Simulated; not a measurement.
# Ho2Pt6, PBE: a self-consistent calculation at fixed positions

Program: an electronic-structure code (development build), plane waves with its own PAW datasets. The cell is strained, with displaced atoms. It was generated, and needn't be a real material.

## Input

Lengths are in Å, energies in eV and positions fractional. Keys for the starting density, mixing and convergence are left out.

```yaml
crystal:
  lattice:
    - [8.372752, -0.003286, 0.011964]
    - [-0.001643, 4.148233, -0.004851]
    - [0.005982, -0.004851, 4.161874]
  atoms:
    - { symbol: Ho, position: [0.983083, 0.995721, 0.001549] }
    - { symbol: Ho, position: [0.521167, 0.968953, 0.019084] }
    - { symbol: Pt, position: [0.993241, 0.463933, 0.520438] }
    - { symbol: Pt, position: [0.517541, 0.512185, 0.473219] }
    - { symbol: Pt, position: [0.25091, 0.976606, 0.500202] }
    - { symbol: Pt, position: [0.754267, 0.025034, 0.483783] }
    - { symbol: Pt, position: [0.254676, 0.498393, 0.035162] }
    - { symbol: Pt, position: [0.75692, 0.512467, 0.018188] }
kpoints:
  mp_grid: { grid: [2, 4, 4], shift: [0.0, 0.0, 0.5] }
magnetization:
  spin_polarized: false
scf:
  occupations: { method: fermi_dirac }
  lower_state_search: "off"
hamiltonian:
  pseudopotentials: { kind: paw }
  xc: pbe
basis:
  ecutwfc: 420
```

## Result

- Free energy: -97777.4595 eV per cell, -12222.1824 eV per atom (its zero depends on the PAW datasets)
- Energy extrapolated to zero smearing: -97776.6558 eV per cell
- Valence electrons: 150
- k-points at the start of the run: 16
- Spin: not polarised

Electrons near each atom are the smooth valence density's integral over a sphere (radii in Å: Ho 1.40, Pt 1.40). The spheres may overlap, only waves up to 11 Å⁻¹ are summed, and the values aren't ionic charges.

| Atom | Electrons |
|---|---|
| Ho 1 | 19.16 |
| Ho 2 | 19.17 |
| Pt 3 | 16.94 |
| Pt 4 | 16.95 |
| Pt 5 | 16.82 |
| Pt 6 | 17.05 |
| Pt 7 | 16.83 |
| Pt 8 | 17.05 |

Long-wave Fourier components of the smooth valence density, as its integral over the cell times exp(-iG·r), in electrons:

| h k l | d, Å | Re | Im |
|---|---|---|---|
| 1 0 0 | 8.373 | 0.74 | 7.20 |
| 2 0 0 | 4.186 | 3.95 | 0.22 |
| 0 0 1 | 4.162 | 5.03 | -8.61 |
| 0 1 0 | 4.148 | 4.98 | 2.38 |
| 1 0 1 | 3.731 | 0.35 | 7.54 |
| 1 0 -1 | 3.723 | -0.47 | -3.43 |
| 1 -1 0 | 3.718 | -1.66 | 8.20 |
| 1 1 0 | 3.716 | 2.97 | -4.72 |
| 2 0 1 | 2.956 | 4.78 | 4.14 |
| 2 -1 0 | 2.948 | 4.15 | -0.68 |
| 2 0 -1 | 2.947 | 5.99 | -0.97 |
| 2 1 0 | 2.946 | 6.15 | 0.59 |
| 0 1 -1 | 2.942 | 4.51 | 4.13 |
| 0 1 1 | 2.935 | 5.84 | 6.55 |

This state isn't known to be the ground state.
